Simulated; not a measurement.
# OC3H, PBE: a self-consistent calculation at fixed positions

Program: an electronic-structure code (development build), plane waves with its own PAW datasets. The system is an isolated atom, molecule or cluster in a periodic box.

## Input

Lengths are in Å, energies in eV and positions fractional. Keys for the starting density, mixing and convergence are left out.

```yaml
crystal:
  lattice:
    - [11.174189, 0.0, 0.0]
    - [0.0, 11.325659, 0.0]
    - [0.0, 0.0, 12.187362]
  atoms:
    - { symbol: O, position: [0.566519949, 0.54355744, 0.631395782] }
    - { symbol: C, position: [0.489369981, 0.493720894, 0.57659757] }
    - { symbol: C, position: [0.457304377, 0.539855402, 0.461165763] }
    - { symbol: C, position: [0.433480051, 0.579664544, 0.368604218], spin: -0.08 }
    - { symbol: H, position: [0.440205944, 0.420335456, 0.605886799] }
kpoints:
  mp_grid: { grid: [1, 1, 1], shift: [0.0, 0.0, 0.0] }
magnetization:
  spin_polarized: true
scf:
  occupations: { method: fermi_dirac }
  lower_state_search: "off"
hamiltonian:
  pseudopotentials: { kind: paw }
  xc: pbe
basis:
  ecutwfc: 420
```

## Result

- Free energy: -1328.8031 eV per cell, -265.7606 eV per atom (its zero depends on the PAW datasets)
- Valence electrons: 19
- Spin: collinear
- Total spin moment of the cell: about -1.0 μB

Electrons near each atom are the smooth valence density's integral over a sphere (radii in Å: O 0.95, C 1.06, H 0.66). The spheres may overlap, only waves up to 11 Å⁻¹ are summed, and the values aren't ionic charges. The spin moments are the program's own, from other spheres that don't overlap.

| Atom | Electrons | Spin moment, μB |
|---|---|---|
| O 1 | 5.84 | -0.10 |
| C 2 | 4.97 | 0.00 |
| C 3 | 4.38 | -0.03 |
| C 4 | 3.91 | -0.22 |
| H 5 | 0.90 | -0.01 |

Long-wave Fourier components of the smooth valence density, as its integral over the cell times exp(-iG·r), in electrons:

| h k l | d, Å | Re | Im |
|---|---|---|---|
| 0 0 1 | 12.187 | -14.5 | 2.84 |
| 0 1 0 | 11.326 | -17.4 | 3.90 |
| 1 0 0 | 11.174 | -17.2 | -0.72 |
| 0 1 1 | 8.296 | 13.9 | -5.71 |
| 0 1 -1 | 8.296 | 12.6 | 0.17 |
| 1 0 1 | 8.236 | 10.3 | -1.84 |
| 1 0 -1 | 8.236 | 16.0 | 3.50 |
| 1 1 0 | 7.954 | 15.9 | -2.95 |
| 1 -1 0 | 7.954 | 15.6 | 3.94 |
| 1 1 1 | 6.661 | -10.2 | 3.42 |
| 1 1 -1 | 6.661 | -14.2 | 0.16 |
| 1 -1 1 | 6.661 | -8.82 | 0.75 |
| 1 -1 -1 | 6.661 | -15.1 | -6.99 |
| 0 0 2 | 6.094 | 4.44 | -3.93 |

This state isn't known to be the ground state.
